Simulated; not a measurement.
# Mn3Hg3Hf4I2N4, PBE: a self-consistent calculation at fixed positions

Program: an electronic-structure code (development build), plane waves with its own PAW datasets. The cell is a stack of two films. It was generated, and needn't be a real material.

## Input

Lengths are in Å, energies in eV and positions fractional. Keys for the starting density, mixing and convergence are left out.

```yaml
crystal:
  lattice:
    - [4.339427, 0.002857, 0.073349]
    - [0.002404, 3.59184, -0.07694]
    - [0.340395, -0.424296, 20.611286]
  atoms:
    - { symbol: Mn, position: [0.298666, 0.79535, 0.059753] }
    - { symbol: Mn, position: [0.792458, 0.79251, 0.171418] }
    - { symbol: Mn, position: [0.267366, 0.764558, 0.284935] }
    - { symbol: Hg, position: [0.813841, 0.28573, 0.054228] }
    - { symbol: Hg, position: [0.322194, 0.264309, 0.172845] }
    - { symbol: Hg, position: [0.787955, 0.294754, 0.289272] }
    - { symbol: Hf, position: [0.816934, 0.678077, 0.646617] }
    - { symbol: Hf, position: [0.314784, 0.171782, 0.950031] }
    - { symbol: Hf, position: [0.787349, 0.673449, 0.440714] }
    - { symbol: Hf, position: [0.293667, 0.17978, 0.759652] }
    - { symbol: I, position: [0.299635, 0.155567, 0.541303] }
    - { symbol: I, position: [0.794736, 0.653373, 0.858464] }
    - { symbol: "N", position: [0.305596, 0.67227, 0.383256] }
    - { symbol: "N", position: [0.814939, 0.166068, 0.698249] }
    - { symbol: "N", position: [0.78672, 0.170408, 0.386508] }
    - { symbol: "N", position: [0.31614, 0.653686, 0.695262] }
kpoints:
  mp_grid: { grid: [4, 5, 1], shift: [0.0, 0.0, 0.0] }
magnetization:
  spin_polarized: false
scf:
  occupations: { method: fermi_dirac }
  lower_state_search: "off"
hamiltonian:
  pseudopotentials: { kind: paw }
  xc: pbe
basis:
  ecutwfc: 420
```

## Result

- Free energy: -132579.7836 eV per cell, -8286.2365 eV per atom (its zero depends on the PAW datasets)
- Energy extrapolated to zero smearing: -132579.4637 eV per cell
- Valence electrons: 263
- k-points at the start of the run: 11
- Spin: not polarised

Electrons near each atom are the smooth valence density's integral over a sphere (radii in Å: Mn 1.40, Hg 1.40, Hf 1.40, I 1.40, N 1.02). The spheres may overlap, only waves up to 11 Å⁻¹ are summed, and the values aren't ionic charges.

| Atom | Electrons |
|---|---|
| Mn 1 | 14.25 |
| Mn 2 | 14.11 |
| Mn 3 | 14.21 |
| Hg 4 | 18.66 |
| Hg 5 | 18.67 |
| Hg 6 | 18.73 |
| Hf 7 | 24.00 |
| Hf 8 | 23.73 |
| Hf 9 | 23.93 |
| Hf 10 | 23.75 |
| I 11 | 15.07 |
| I 12 | 15.06 |
| N 13 | 4.49 |
| N 14 | 4.90 |
| N 15 | 4.83 |
| N 16 | 4.80 |

Long-wave Fourier components of the smooth valence density, as its integral over the cell times exp(-iG·r), in electrons:

| h k l | d, Å | Re | Im |
|---|---|---|---|
| 0 0 1 | 20.589 | 10.8 | -11.5 |
| 0 0 2 | 10.294 | -12.0 | -12.6 |
| 0 0 3 | 6.863 | 14.8 | -12.4 |
| 0 0 4 | 5.147 | 9.82 | 16.8 |
| 1 0 0 | 4.338 | -0.35 | 3.64 |
| 1 0 1 | 4.273 | 1.68 | -30.3 |
| 1 0 -1 | 4.216 | -24.2 | -28.5 |
| 0 0 5 | 4.118 | -6.56 | -13.5 |
| 1 0 2 | 4.046 | -4.45 | 0.05 |
| 1 0 -2 | 3.950 | 0.57 | 5.18 |
| 1 0 3 | 3.723 | 17.8 | 1.55 |
| 1 0 -3 | 3.612 | -3.00 | 8.56 |
| 0 1 0 | 3.590 | -1.40 | -8.54 |
| 0 1 -1 | 3.562 | 8.85 | -36.2 |

This state isn't known to be the ground state.
